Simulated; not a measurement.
# Os2In4, r2SCANh: a self-consistent calculation at fixed positions

Program: an electronic-structure code (development build), plane waves with its own PAW datasets. The cell is a known structure type with other elements put in, at an estimated volume. It was generated, and needn't be a real material.

## Input

Lengths are in Å, energies in eV and positions fractional. Keys for the starting density, mixing and convergence are left out.

```yaml
crystal:
  lattice:
    - [5.726095, 0.0, 0.0]
    - [0.0, 6.457033, 0.0]
    - [0.0, 0.0, 3.089995]
  atoms:
    - { symbol: Os, position: [0.0, 0.0, 0.0], spin: 2.0 }
    - { symbol: Os, position: [0.5, 0.5, 0.5], spin: 2.0 }
    - { symbol: In, position: [0.18045, 0.35889, 0.0] }
    - { symbol: In, position: [0.81955, 0.64111, 0.0] }
    - { symbol: In, position: [0.68045, 0.14111, 0.5] }
    - { symbol: In, position: [0.31955, 0.85889, 0.5] }
kpoints:
  mp_grid: { grid: [2, 2, 4], shift: [0, 0, 0] }
magnetization:
  spin_polarized: true
scf:
  occupations: { method: fermi_dirac }
hamiltonian:
  pseudopotentials: { kind: paw }
  xc: r2scanh
basis:
  ecutwfc: 500
```

## Result

The hybrid ran on the mesh above. Its free energy and density were then corrected to a 3×3×6 mesh, by adding the change that an r2SCAN run showed between the two meshes.

- Free energy: -45233.8290 eV per cell, -7538.9715 eV per atom (its zero depends on the PAW datasets)
- Valence electrons: 84
- k-points at the start of the run: 12
- Spin: collinear
- Total spin moment of the cell: about 0.9 μB

Electrons near each atom are the smooth valence density's integral over a sphere (radii in Å: Os 1.40, In 1.40). The spheres may overlap, only waves up to 11 Å⁻¹ are summed, and the values aren't ionic charges. The spin moments are the program's own, from other spheres that don't overlap.

| Atom | Electrons | Spin moment, μB |
|---|---|---|
| Os 1 | 15.23 | 0.41 |
| Os 2 | 15.23 | 0.41 |
| In 3 | 11.82 | 0.01 |
| In 4 | 11.82 | 0.01 |
| In 5 | 11.82 | 0.01 |
| In 6 | 11.82 | 0.01 |

Long-wave Fourier components of the smooth valence density, as its integral over the cell times exp(-iG·r), in electrons:

| h k l | d, Å | Re | Im |
|---|---|---|---|
| 1 1 0 | 4.284 | 13.9 | 0.00 |
| 1 -1 0 | 4.284 | 13.9 | 0.00 |
| 0 2 0 | 3.228 | 13.2 | 0.00 |
| 2 0 0 | 2.863 | -1.19 | 0.00 |
| 1 2 0 | 2.812 | 25.3 | 0.00 |
| 1 -2 0 | 2.812 | -25.3 | 0.00 |
| 0 1 1 | 2.787 | -0.93 | 0.00 |
| 0 1 -1 | 2.787 | -0.93 | 0.00 |
| 1 0 1 | 2.719 | 28.1 | 0.00 |
| 1 0 -1 | 2.719 | 28.1 | 0.00 |
| 2 1 0 | 2.617 | -15.7 | 0.00 |
| 2 -1 0 | 2.617 | 15.7 | 0.00 |
| 1 1 1 | 2.506 | -17.7 | 0.00 |
| 1 1 -1 | 2.506 | -17.7 | 0.00 |

This state isn't known to be the ground state.
